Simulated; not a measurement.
# Al6Cs2Yb, a composed functional: a self-consistent calculation at fixed positions

Program: an electronic-structure code (development build), plane waves with its own PAW datasets. The cell is a known structure type with other elements put in, at an estimated volume. It was generated, and needn't be a real material.

## Input

Lengths are in Å, energies in eV and positions fractional. Keys for the starting density, mixing and convergence are left out.

```yaml
crystal:
  lattice:
    - [0.0, 4.79888445, 4.79888445]
    - [4.79888445, 0.0, 4.79888445]
    - [4.79888445, 4.79888445, 0.0]
  atoms:
    - { symbol: Al, position: [0.75, 0.25, 0.25] }
    - { symbol: Al, position: [0.25, 0.75, 0.25] }
    - { symbol: Al, position: [0.25, 0.75, 0.75] }
    - { symbol: Al, position: [0.75, 0.25, 0.75] }
    - { symbol: Al, position: [0.25, 0.25, 0.75] }
    - { symbol: Al, position: [0.75, 0.75, 0.25] }
    - { symbol: Cs, position: [0.25, 0.25, 0.25] }
    - { symbol: Cs, position: [0.75, 0.75, 0.75] }
    - { symbol: Yb, position: [0.0, 0.0, 0.0] }
kpoints:
  mp_grid: { grid: [3, 3, 3], shift: [0.0, 0.0, 0.0] }
magnetization:
  spin_polarized: false
scf:
  occupations: { method: fermi_dirac }
  lower_state_search: "off"
hamiltonian:
  pseudopotentials: { kind: paw }
  xc: { exchange: b88, correlation: pbe }
basis:
  ecutwfc: 420
```

## Result

- Free energy: -28446.0476 eV per cell, -3160.6720 eV per atom (its zero depends on the PAW datasets)
- Energy extrapolated to zero smearing: -28445.9304 eV per cell
- Valence electrons: 60
- k-points at the start of the run: 4
- Spin: not polarised

Electrons near each atom are the smooth valence density's integral over a sphere (radii in Å: Al 1.40, Cs 1.40, Yb 1.40). The spheres may overlap, only waves up to 11 Å⁻¹ are summed, and the values aren't ionic charges.

| Atom | Electrons |
|---|---|
| Al 1 | 1.97 |
| Al 2 | 1.97 |
| Al 3 | 1.97 |
| Al 4 | 1.97 |
| Al 5 | 1.97 |
| Al 6 | 1.97 |
| Cs 7 | 6.80 |
| Cs 8 | 6.80 |
| Yb 9 | 23.03 |

Long-wave Fourier components of the smooth valence density, as its integral over the cell times exp(-iG·r), in electrons:

| h k l | d, Å | Re | Im |
|---|---|---|---|
| 0 0 1 | 5.541 | 21.3 | 0.00 |
| 0 1 0 | 5.541 | 21.3 | 0.00 |
| 1 0 0 | 5.541 | 21.3 | 0.00 |
| 1 1 1 | 5.541 | 21.3 | 0.00 |
| 0 1 1 | 4.799 | 12.2 | 0.00 |
| 1 0 1 | 4.799 | 12.2 | 0.00 |
| 1 1 0 | 4.799 | 12.2 | 0.00 |
| 0 1 -1 | 3.393 | 23.7 | 0.00 |
| 1 0 -1 | 3.393 | 23.7 | 0.00 |
| 1 1 2 | 3.393 | 23.7 | 0.00 |
| 1 2 1 | 3.393 | 23.7 | 0.00 |
| 1 -1 0 | 3.393 | 23.7 | 0.00 |
| 2 1 1 | 3.393 | 23.7 | 0.00 |
| 0 1 2 | 2.894 | 15.8 | 0.00 |

This state isn't known to be the ground state.
